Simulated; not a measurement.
# As2Fe2Se6, a composed functional: a self-consistent calculation at fixed positions

Program: an electronic-structure code (development build), plane waves with its own PAW datasets. The cell is a known structure type with other elements put in, at an estimated volume. It was generated, and needn't be a real material.

## Input

Lengths are in Å, energies in eV and positions fractional. Keys for the starting density, mixing and convergence are left out.

```yaml
crystal:
  lattice:
    - [6.42102, 0.0, 0.0]
    - [-3.21051, 5.560768, 0.0]
    - [-3.21051, 1.853589, 6.764363]
  atoms:
    - { symbol: As, position: [0.5569, 0.4431, 0.6707] }
    - { symbol: Fe, position: [0.8313, 0.1687, 0.4939] }
    - { symbol: Fe, position: [0.1658, 0.8342, 0.4974] }
    - { symbol: Se, position: [0.5697, 0.0582, 0.7438] }
    - { symbol: Se, position: [0.9418, 0.7677, 0.7438] }
    - { symbol: Se, position: [0.2323, 0.4303, 0.7438] }
    - { symbol: As, position: [0.4437, 0.5563, 0.3311] }
    - { symbol: Se, position: [0.4115, 0.917, 0.24] }
    - { symbol: Se, position: [0.083, 0.2545, 0.24] }
    - { symbol: Se, position: [0.7455, 0.5885, 0.24] }
kpoints:
  mp_grid: { grid: [2, 2, 2], shift: [0, 0, 0] }
magnetization:
  spin_polarized: false
scf:
  occupations: { method: fermi_dirac }
hamiltonian:
  pseudopotentials: { kind: paw }
  xc:
    exchange: pbe
    correlation: pbe
    exx: { coeff: 0.273, omega: 0.177 }
basis:
  ecutwfc: 420
```

## Result

The hybrid ran on the mesh above. Its free energy and density were then corrected to a 4×4×3 mesh, by adding the change that a PBE run showed between the two meshes.

- Free energy: -51495.2333 eV per cell, -5149.5233 eV per atom (its zero depends on the PAW datasets)
- Valence electrons: 158
- k-points at the start of the run: 4
- Spin: not polarised

Electrons near each atom are the smooth valence density's integral over a sphere (radii in Å: As 1.40, Fe 1.40, Se 1.40). The spheres may overlap, only waves up to 11 Å⁻¹ are summed, and the values aren't ionic charges.

| Atom | Electrons |
|---|---|
| As 1 | 14.38 |
| Fe 2 | 15.06 |
| Fe 3 | 15.19 |
| Se 4 | 15.02 |
| Se 5 | 15.02 |
| Se 6 | 15.02 |
| As 7 | 14.73 |
| Se 8 | 15.13 |
| Se 9 | 15.13 |
| Se 10 | 15.13 |

Long-wave Fourier components of the smooth valence density, as its integral over the cell times exp(-iG·r), in electrons:

| h k l | d, Å | Re | Im |
|---|---|---|---|
| 0 0 1 | 6.764 | -41.6 | -0.75 |
| 0 1 0 | 5.363 | -8.15 | 3.17 |
| 1 0 0 | 5.363 | -8.15 | -3.17 |
| 1 -1 -1 | 5.363 | -8.15 | 3.17 |
| 0 1 1 | 4.877 | 2.30 | 1.63 |
| 1 0 -1 | 4.877 | 2.30 | -1.63 |
| 1 -1 0 | 4.877 | 2.30 | 1.63 |
| 0 1 -1 | 3.748 | -6.72 | -1.48 |
| 1 0 1 | 3.748 | -6.72 | 1.48 |
| 1 -1 -2 | 3.748 | -6.72 | -1.48 |
| 0 0 2 | 3.382 | -56.4 | -5.66 |
| 0 1 2 | 3.278 | 15.3 | -2.28 |
| 1 0 -2 | 3.278 | 15.3 | 2.28 |
| 1 -1 1 | 3.278 | 15.3 | -2.28 |

This state isn't known to be the ground state.
